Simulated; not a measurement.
# FeF3Na, r2SCAN +U: a self-consistent calculation at fixed positions

Program: an electronic-structure code (development build), plane waves with its own PAW datasets. The cell is a known structure type with other elements put in, at an estimated volume. It was generated, and needn't be a real material.

## Input

Lengths are in Å, energies in eV and positions fractional. Keys for the starting density, mixing and convergence are left out.

```yaml
crystal:
  lattice:
    - [4.2911711, 0.0, 0.0]
    - [0.0, 4.2911711, 0.0]
    - [0.0, 0.0, 4.2911711]
  atoms:
    - { symbol: Fe, position: [0.0, 0.0, 0.0], spin: 4.0 }
    - { symbol: F, position: [0.5, 0.0, 0.0] }
    - { symbol: F, position: [0.0, 0.5, 0.0] }
    - { symbol: F, position: [0.0, 0.0, 0.5] }
    - { symbol: Na, position: [0.5, 0.5, 0.5] }
kpoints:
  mp_grid: { grid: [4, 4, 4], shift: [0.0, 0.0, 0.0] }
magnetization:
  spin_polarized: true
scf:
  occupations: { method: gaussian, width: 0.0128 }
hamiltonian:
  pseudopotentials: { kind: paw }
  xc: r2scan
  hubbard:
    projectors: all-electron-ortho-atomic
    sites: [{ species: Fe, l: d, u_eff: 6.66 }]
basis:
  ecutwfc: 500
```

## Result

- Free energy: -8406.5926 eV per cell, -1681.3185 eV per atom (its zero depends on the PAW datasets)
- Energy extrapolated to zero smearing: -8406.5926 eV per cell
- Valence electrons: 46
- k-points at the start of the run: 36 (the crystal's symmetry wasn't imposed)
- Spin: collinear
- Total spin moment of the cell: about 4.0 μB

Electrons near each atom are the smooth valence density's integral over a sphere (radii in Å: Fe 1.40, F 0.96, Na 1.40). The spheres may overlap, only waves up to 11 Å⁻¹ are summed, and the values aren't ionic charges. The spin moments are the program's own, from other spheres that don't overlap.

| Atom | Electrons | Spin moment, μB |
|---|---|---|
| Fe 1 | 14.97 | 3.59 |
| F 2 | 6.72 | 0.02 |
| F 3 | 6.72 | 0.03 |
| F 4 | 6.72 | 0.03 |
| Na 5 | 8.06 | 0.00 |

Eigenvalues of the Hubbard occupation matrices (spin up; spin down):

- Fe 1 3d: 1.00 1.00 1.00 1.00 1.00; 0.02 0.02 0.05 0.05 1.00

Long-wave Fourier components of the smooth valence density, as the integral over the cell of the density times exp(-iG·r), in electrons:

| h k l | d, Å | Re | Im |
|---|---|---|---|
| 0 0 1 | 4.291 | 12.0 | 0.00 |
| 0 1 0 | 4.291 | 12.0 | 0.00 |
| 1 0 0 | 4.291 | 11.9 | 0.00 |
| 0 1 1 | 3.034 | 12.3 | 0.00 |
| 0 1 -1 | 3.034 | 12.5 | 0.00 |
| 1 0 1 | 3.034 | 12.4 | 0.00 |
| 1 0 -1 | 3.034 | 12.4 | 0.00 |
| 1 1 0 | 3.034 | 12.4 | 0.00 |
| 1 -1 0 | 3.034 | 12.4 | 0.00 |
| 1 1 1 | 2.478 | -10.8 | 0.00 |
| 1 1 -1 | 2.478 | -10.7 | 0.00 |
| 1 -1 1 | 2.478 | -10.7 | 0.00 |
| 1 -1 -1 | 2.478 | -10.8 | 0.00 |
| 0 0 2 | 2.146 | 27.6 | 0.00 |

This state isn't known to be the ground state.
